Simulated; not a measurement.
# Zr2Cl2, a composed functional: a self-consistent calculation at fixed positions

Program: an electronic-structure code (development build), plane waves with its own PAW datasets. The cell is a known structure type with other elements put in, then strained and with its atoms displaced. It was generated, and needn't be a real material.

## Input

Lengths are in Å, energies in eV and positions fractional. Keys for the starting density, mixing and convergence are left out.

```yaml
crystal:
  lattice:
    - [3.447779, -0.112909, -0.053302]
    - [-1.821672, 2.979308, -0.02113]
    - [-1.898856, 0.883369, 9.551645]
  atoms:
    - { symbol: Zr, position: [0.220504, 0.801828, 0.625027] }
    - { symbol: Zr, position: [0.768135, 0.18945, 0.366301] }
    - { symbol: Cl, position: [0.407954, 0.624089, 0.180836] }
    - { symbol: Cl, position: [0.610339, 0.40403, 0.831266] }
kpoints:
  mp_grid: { grid: [6, 6, 2], shift: [0.5, 0.0, 0.0] }
magnetization:
  spin_polarized: false
scf:
  occupations: { method: fermi_dirac }
  lower_state_search: "off"
hamiltonian:
  pseudopotentials: { kind: paw }
  xc: { exchange: rpw86, correlation: pbe }
basis:
  ecutwfc: 420
```

## Result

- Free energy: -10641.1642 eV per cell, -2660.2911 eV per atom (its zero depends on the PAW datasets)
- Energy extrapolated to zero smearing: -10641.1466 eV per cell
- Valence electrons: 38
- k-points at the start of the run: 36
- Spin: not polarised

Electrons near each atom are the smooth valence density's integral over a sphere (radii in Å: Zr 1.40, Cl 1.28). The spheres may overlap, only waves up to 11 Å⁻¹ are summed, and the values aren't ionic charges.

| Atom | Electrons |
|---|---|
| Zr 1 | 9.89 |
| Zr 2 | 9.97 |
| Cl 3 | 6.29 |
| Cl 4 | 6.22 |

Long-wave Fourier components of the smooth valence density, as its integral over the cell times exp(-iG·r), in electrons:

| h k l | d, Å | Re | Im |
|---|---|---|---|
| 0 0 1 | 9.534 | -9.22 | -0.63 |
| 0 0 2 | 4.767 | -6.84 | 0.50 |
| 0 0 3 | 3.178 | 1.96 | 1.63 |
| 1 -1 -1 | 3.041 | -2.31 | -0.45 |
| 1 -1 0 | 2.980 | -8.50 | -0.02 |
| 0 1 0 | 2.912 | -1.17 | 0.57 |
| 1 0 0 | 2.854 | -3.52 | 0.38 |
| 1 0 -1 | 2.848 | -7.94 | -0.11 |
| 0 1 1 | 2.840 | -8.60 | -0.73 |
| 1 -1 -2 | 2.820 | -0.24 | -0.89 |
| 0 1 -1 | 2.733 | -1.03 | 0.29 |
| 1 -1 1 | 2.682 | 15.4 | 0.32 |
| 1 0 1 | 2.633 | 1.01 | 0.86 |
| 1 0 -2 | 2.619 | 14.9 | -0.09 |

This state isn't known to be the ground state.
